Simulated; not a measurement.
# Bi2O4ILa, r2SCAN: a self-consistent calculation at fixed positions

Program: an electronic-structure code (development build), plane waves with its own PAW datasets. The cell is a known structure type with other elements put in, at an estimated volume, with no exact symmetry. It was generated, and needn't be a real material.

## Input

Lengths are in Å, energies in eV and positions fractional. Keys for the starting density, mixing and convergence are left out.

```yaml
crystal:
  lattice:
    - [3.92883091, 0.03770313, 0.00059462]
    - [0.03770313, 3.88294113, -0.02309456]
    - [0.00144725, -0.05627049, 9.58276819]
  atoms:
    - { symbol: Bi, position: [0.500474, 0.516797, 0.73889] }
    - { symbol: Bi, position: [0.505695, 0.501003, 0.27244] }
    - { symbol: O, position: [0.506455, 0.997892, 0.85213] }
    - { symbol: O, position: [9.9e-05, 0.49663, 0.852234] }
    - { symbol: O, position: [0.483158, 0.003426, 0.133114] }
    - { symbol: O, position: [0.988192, 0.500145, 0.143129] }
    - { symbol: I, position: [0.003314, 0.999714, 0.503363] }
    - { symbol: La, position: [0.994853, 0.004708, 0.005397] }
kpoints:
  mp_grid: { grid: [5, 5, 2], shift: [0.5, 0.5, 0.5] }
magnetization:
  spin_polarized: false
scf:
  occupations: { method: fermi_dirac, width: 0.0351 }
  lower_state_search: "off"
hamiltonian:
  pseudopotentials: { kind: paw }
  xc: r2scan
basis:
  ecutwfc: 500
```

## Result

- Free energy: -40894.1434 eV per cell, -5111.7679 eV per atom (its zero depends on the PAW datasets)
- Energy extrapolated to zero smearing: -40894.1434 eV per cell
- Valence electrons: 82
- k-points at the start of the run: 25
- Spin: not polarised

Electrons near each atom are the smooth valence density's integral over a sphere (radii in Å: Bi 1.40, O 0.95, I 1.40, La 1.40). The spheres may overlap, only waves up to 11 Å⁻¹ are summed, and the values aren't ionic charges.

| Atom | Electrons |
|---|---|
| Bi 1 | 12.74 |
| Bi 2 | 12.58 |
| O 3 | 5.74 |
| O 4 | 5.73 |
| O 5 | 5.73 |
| O 6 | 5.73 |
| I 7 | 15.15 |
| La 8 | 8.44 |

Long-wave Fourier components of the smooth valence density, as the integral over the cell of the density times exp(-iG·r), in electrons:

| h k l | d, Å | Re | Im |
|---|---|---|---|
| 0 0 1 | 9.582 | 5.51 | 0.60 |
| 0 0 2 | 4.791 | -5.90 | 0.20 |
| 1 0 0 | 3.928 | -1.33 | 0.35 |
| 0 1 0 | 3.882 | -1.31 | 0.78 |
| 1 0 1 | 3.635 | -4.39 | 0.12 |
| 1 0 -1 | 3.634 | -4.47 | 0.63 |
| 0 1 -1 | 3.613 | -3.03 | -0.58 |
| 0 1 1 | 3.583 | -4.91 | -0.11 |
| 0 0 3 | 3.194 | -17.9 | -1.92 |
| 1 0 2 | 3.038 | 28.9 | -2.11 |
| 1 0 -2 | 3.037 | 29.7 | 1.23 |
| 0 1 -2 | 3.034 | 30.4 | 0.92 |
| 0 1 2 | 2.999 | 30.0 | -2.77 |
| 1 1 0 | 2.788 | 10.1 | -1.90 |

This state isn't known to be the ground state.
